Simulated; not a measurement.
# K2NaF6Mo, r2SCAN: a self-consistent calculation at fixed positions

Program: an electronic-structure code (development build), plane waves with its own PAW datasets. The cell is strained, with displaced atoms. It was generated, and needn't be a real material.

## Input

Lengths are in Å, energies in eV and positions fractional. Keys for the starting density, mixing and convergence are left out.

```yaml
crystal:
  lattice:
    - [-0.014289, 4.109765, 4.17674]
    - [4.140773, -0.045184, 4.207635]
    - [4.266484, 4.266371, -0.170895]
  atoms:
    - { symbol: K, position: [0.235041, 0.260975, 0.244603] }
    - { symbol: K, position: [0.792347, 0.719662, 0.768837] }
    - { symbol: Na, position: [0.48059, 0.524778, 0.482619] }
    - { symbol: F, position: [0.750374, 0.234001, 0.255483] }
    - { symbol: F, position: [0.209941, 0.826971, 0.260905] }
    - { symbol: F, position: [0.263716, 0.744908, 0.757797] }
    - { symbol: F, position: [0.768502, 0.215081, 0.752319] }
    - { symbol: F, position: [0.256633, 0.243921, 0.75173] }
    - { symbol: F, position: [0.749464, 0.76061, 0.240991] }
    - { symbol: Mo, position: [0.006048, 0.001533, 0.009277] }
kpoints:
  mp_grid: { grid: [4, 4, 4], shift: [0.0, 0.5, 0.0] }
magnetization:
  spin_polarized: false
scf:
  occupations: { method: fermi_dirac, width: 0.0183 }
  lower_state_search: "off"
hamiltonian:
  pseudopotentials: { kind: paw }
  xc: r2scan
basis:
  ecutwfc: 500
```

## Result

- Free energy: -14408.8655 eV per cell, -1440.8865 eV per atom (its zero depends on the PAW datasets)
- Energy extrapolated to zero smearing: -14408.8451 eV per cell
- Valence electrons: 83
- k-points at the start of the run: 32
- Spin: not polarised

Electrons near each atom are the smooth valence density's integral over a sphere (radii in Å: K 1.40, Na 1.40, F 0.96, Mo 1.40). The spheres may overlap, only waves up to 11 Å⁻¹ are summed, and the values aren't ionic charges.

| Atom | Electrons |
|---|---|
| K 1 | 7.82 |
| K 2 | 7.81 |
| Na 3 | 8.70 |
| F 4 | 6.75 |
| F 5 | 6.79 |
| F 6 | 6.73 |
| F 7 | 6.72 |
| F 8 | 6.73 |
| F 9 | 6.73 |
| Mo 10 | 12.73 |

Long-wave Fourier components of the smooth valence density, as the integral over the cell of the density times exp(-iG·r), in electrons:

| h k l | d, Å | Re | Im |
|---|---|---|---|
| 0 0 1 | 5.061 | 4.31 | -1.43 |
| 0 1 0 | 4.865 | 6.74 | 0.39 |
| 1 0 0 | 4.818 | 6.87 | -1.33 |
| 1 1 1 | 4.799 | -0.39 | -1.25 |
| 1 1 0 | 4.272 | 16.9 | -0.50 |
| 0 1 1 | 4.208 | 16.1 | -3.48 |
| 1 0 1 | 4.206 | 17.6 | 0.97 |
| 0 1 -1 | 3.070 | 13.7 | 2.24 |
| 1 0 -1 | 3.047 | 13.2 | 1.49 |
| 1 1 2 | 3.013 | 13.5 | 1.28 |
| 1 2 1 | 2.951 | 11.1 | -3.91 |
| 1 -1 0 | 2.938 | 13.9 | -0.49 |
| 2 1 1 | 2.929 | 12.2 | -1.18 |
| 1 1 -1 | 2.633 | 0.24 | 0.94 |

This state isn't known to be the ground state.
